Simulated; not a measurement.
# Cr2Si2Zn2, a composed functional: a self-consistent calculation at fixed positions

Program: an electronic-structure code (development build), plane waves with its own PAW datasets. The cell is a known structure type with other elements put in, at an estimated volume. It was generated, and needn't be a real material.

## Input

Lengths are in Å, energies in eV and positions fractional. Keys for the starting density, mixing and convergence are left out.

```yaml
crystal:
  lattice:
    - [1.860113, 3.221807, 0.0]
    - [-1.860113, 3.221807, 0.0]
    - [0.0, 0.0, 8.211295]
  atoms:
    - { symbol: Cr, position: [0.0, 0.0, 0.0] }
    - { symbol: Cr, position: [0.0, 0.0, 0.5] }
    - { symbol: Si, position: [0.3333, 0.3334, 0.25] }
    - { symbol: Si, position: [0.6666, 0.6667, 0.75] }
    - { symbol: Zn, position: [0.3333, 0.3334, 0.75] }
    - { symbol: Zn, position: [0.6666, 0.6667, 0.25] }
kpoints:
  mp_grid: { grid: [6, 6, 3], shift: [0.0, 0.0, 0.5] }
magnetization:
  spin_polarized: false
scf:
  occupations: { method: methfessel_paxton, width: 0.1971 }
  lower_state_search: "off"
hamiltonian:
  pseudopotentials: { kind: paw }
  xc: { exchange: pbe, correlation: none }
basis:
  ecutwfc: 420
```

## Result

- Free energy: -14490.4533 eV per cell, -2415.0756 eV per atom (its zero depends on the PAW datasets)
- Energy extrapolated to zero smearing: -14490.4473 eV per cell
- Valence electrons: 60
- k-points at the start of the run: 26
- Spin: not polarised

Electrons near each atom are the smooth valence density's integral over a sphere (radii in Å: Cr 1.40, Si 1.40, Zn 1.40). The spheres may overlap, only waves up to 11 Å⁻¹ are summed, and the values aren't ionic charges.

| Atom | Electrons |
|---|---|
| Cr 1 | 12.87 |
| Cr 2 | 12.87 |
| Si 3 | 3.85 |
| Si 4 | 3.85 |
| Zn 5 | 12.05 |
| Zn 6 | 12.05 |

Long-wave Fourier components of the smooth valence density, as its integral over the cell times exp(-iG·r), in electrons:

| h k l | d, Å | Re | Im |
|---|---|---|---|
| 0 0 2 | 4.106 | -1.46 | 0.00 |
| 0 1 0 | 3.222 | 9.43 | 0.00 |
| 1 0 0 | 3.222 | 9.43 | 0.00 |
| 1 1 0 | 3.222 | 9.44 | 0.00 |
| 0 1 1 | 2.999 | 12.7 | 0.00 |
| 0 1 -1 | 2.999 | -12.7 | 0.00 |
| 1 0 1 | 2.999 | 12.7 | 0.00 |
| 1 0 -1 | 2.999 | -12.7 | 0.00 |
| 1 1 1 | 2.999 | -12.7 | 0.00 |
| 1 1 -1 | 2.999 | 12.7 | 0.00 |
| 0 1 2 | 2.535 | 24.6 | 0.00 |
| 0 1 -2 | 2.535 | 24.6 | 0.00 |
| 1 0 2 | 2.535 | 24.6 | 0.00 |
| 1 0 -2 | 2.535 | 24.6 | 0.00 |

This state isn't known to be the ground state.
